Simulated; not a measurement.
# Hg2Yb2, PBE +U: a self-consistent calculation at fixed positions

Program: an electronic-structure code (development build), plane waves with its own PAW datasets. The cell matches entry 1523868 of the Crystallography Open Database, at 1.046 times its volume per atom.

## Input

Lengths are in Å, energies in eV and positions fractional. Keys for the starting density, mixing and convergence are left out.

```yaml
crystal:
  lattice:
    - [3.78676886, 3.78676886, 0.0]
    - [0.0, 3.78676886, 3.78676886]
    - [3.78676886, 0.0, 3.78676886]
  atoms:
    - { symbol: Hg, position: [0.0, 0.0, 0.0] }
    - { symbol: Hg, position: [0.5, 0.5, 0.5] }
    - { symbol: Yb, position: [0.25, 0.25, 0.25] }
    - { symbol: Yb, position: [0.75, 0.75, 0.75] }
kpoints:
  mp_grid: { grid: [4, 4, 4], shift: [0.0, 0.0, 0.0] }
magnetization:
  spin_polarized: false
scf:
  occupations: { method: fermi_dirac }
hamiltonian:
  pseudopotentials: { kind: paw }
  xc: pbe
  hubbard:
    projectors: all-electron-ortho-atomic
    sites: [{ species: Yb, l: f, u_eff: 3.3 }]
basis:
  ecutwfc: 420
```

## Result

- Free energy: -55218.6349 eV per cell, -13804.6587 eV per atom (its zero depends on the PAW datasets)
- Energy extrapolated to zero smearing: -55218.5764 eV per cell
- Valence electrons: 88
- k-points at the start of the run: 8
- Spin: not polarised

Electrons near each atom are the smooth valence density's integral over a sphere (radii in Å: Hg 1.40, Yb 1.40). The spheres may overlap, only waves up to 11 Å⁻¹ are summed, and the values aren't ionic charges.

| Atom | Electrons |
|---|---|
| Hg 1 | 18.61 |
| Hg 2 | 18.61 |
| Yb 3 | 22.05 |
| Yb 4 | 22.05 |

Eigenvalues of the Hubbard occupation matrices (for one spin):

- Yb 3 4f: 0.99 0.99 0.99 0.99 0.99 0.99 0.99
- Yb 4 4f: 0.99 0.99 0.99 0.99 0.99 0.99 0.99

Long-wave Fourier components of the smooth valence density, as its integral over the cell times exp(-iG·r), in electrons:

| h k l | d, Å | Re | Im |
|---|---|---|---|
| 0 1 1 | 3.787 | -7.58 | 0.00 |
| 1 0 1 | 3.787 | -7.58 | 0.00 |
| 1 1 0 | 3.787 | -7.58 | 0.00 |
| 0 1 -1 | 2.678 | 53.2 | 0.00 |
| 1 0 -1 | 2.678 | 53.2 | 0.00 |
| 1 1 2 | 2.678 | 53.2 | 0.00 |
| 1 -1 0 | 2.678 | 53.2 | 0.00 |
| 1 2 1 | 2.678 | 53.2 | 0.00 |
| 2 1 1 | 2.678 | 53.2 | 0.00 |
| 0 0 2 | 2.186 | -8.76 | 0.00 |
| 0 2 0 | 2.186 | -8.76 | 0.00 |
| 2 0 0 | 2.186 | -8.76 | 0.00 |
| 2 2 2 | 2.186 | -8.76 | 0.00 |
| 0 2 2 | 1.893 | 36.7 | 0.00 |

This state isn't known to be the ground state.
